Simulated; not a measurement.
# AlN, r2SCAN: a self-consistent calculation at fixed positions

Program: an electronic-structure code (development build), plane waves with its own PAW datasets. The cell matches entry 1523095 of the Crystallography Open Database, at 0.959 times its volume per atom.

## Input

Lengths are in Å, energies in eV and positions fractional. Keys for the starting density, mixing and convergence are left out.

```yaml
crystal:
  lattice:
    - [0.0, 1.950521, 1.950521]
    - [1.950521, 0.0, 1.950521]
    - [1.950521, 1.950521, 0.0]
  atoms:
    - { symbol: Al, position: [0.0, 0.0, 0.0] }
    - { symbol: "N", position: [0.5, 0.5, 0.5] }
kpoints:
  mp_grid: { grid: [8, 8, 8], shift: [0.0, 0.0, 0.0] }
magnetization:
  spin_polarized: false
scf:
  occupations: { method: fermi_dirac }
  lower_state_search: "off"
hamiltonian:
  pseudopotentials: { kind: paw }
  xc: r2scan
basis:
  ecutwfc: 500
```

## Result

- Free energy: -927.9869 eV per cell, -463.9935 eV per atom (its zero depends on the PAW datasets)
- Energy extrapolated to zero smearing: -927.9869 eV per cell
- Valence electrons: 8
- k-points at the start of the run: 29
- Spin: not polarised

Electrons near each atom are the smooth valence density's integral over a sphere (radii in Å: Al 1.40, N 1.02). The spheres may overlap, only waves up to 11 Å⁻¹ are summed, and the values aren't ionic charges.

| Atom | Electrons |
|---|---|
| Al 1 | 4.04 |
| N 2 | 5.42 |

Long-wave Fourier components of the smooth valence density, as its integral over the cell times exp(-iG·r), in electrons:

| h k l | d, Å | Re | Im |
|---|---|---|---|
| 0 0 1 | 2.252 | -2.65 | 0.00 |
| 0 1 0 | 2.252 | -2.65 | 0.00 |
| 1 0 0 | 2.252 | -2.65 | 0.00 |
| 1 1 1 | 2.252 | -2.65 | 0.00 |
| 0 1 1 | 1.950 | 1.99 | 0.00 |
| 1 0 1 | 1.950 | 1.99 | 0.00 |
| 1 1 0 | 1.950 | 1.99 | 0.00 |
| 0 1 -1 | 1.379 | 0.66 | 0.00 |
| 1 0 -1 | 1.379 | 0.66 | 0.00 |
| 1 1 2 | 1.379 | 0.66 | 0.00 |
| 1 2 1 | 1.379 | 0.66 | 0.00 |
| 1 -1 0 | 1.379 | 0.66 | 0.00 |
| 2 1 1 | 1.379 | 0.66 | 0.00 |
| 0 1 2 | 1.176 | -0.41 | 0.00 |

This state isn't known to be the ground state.
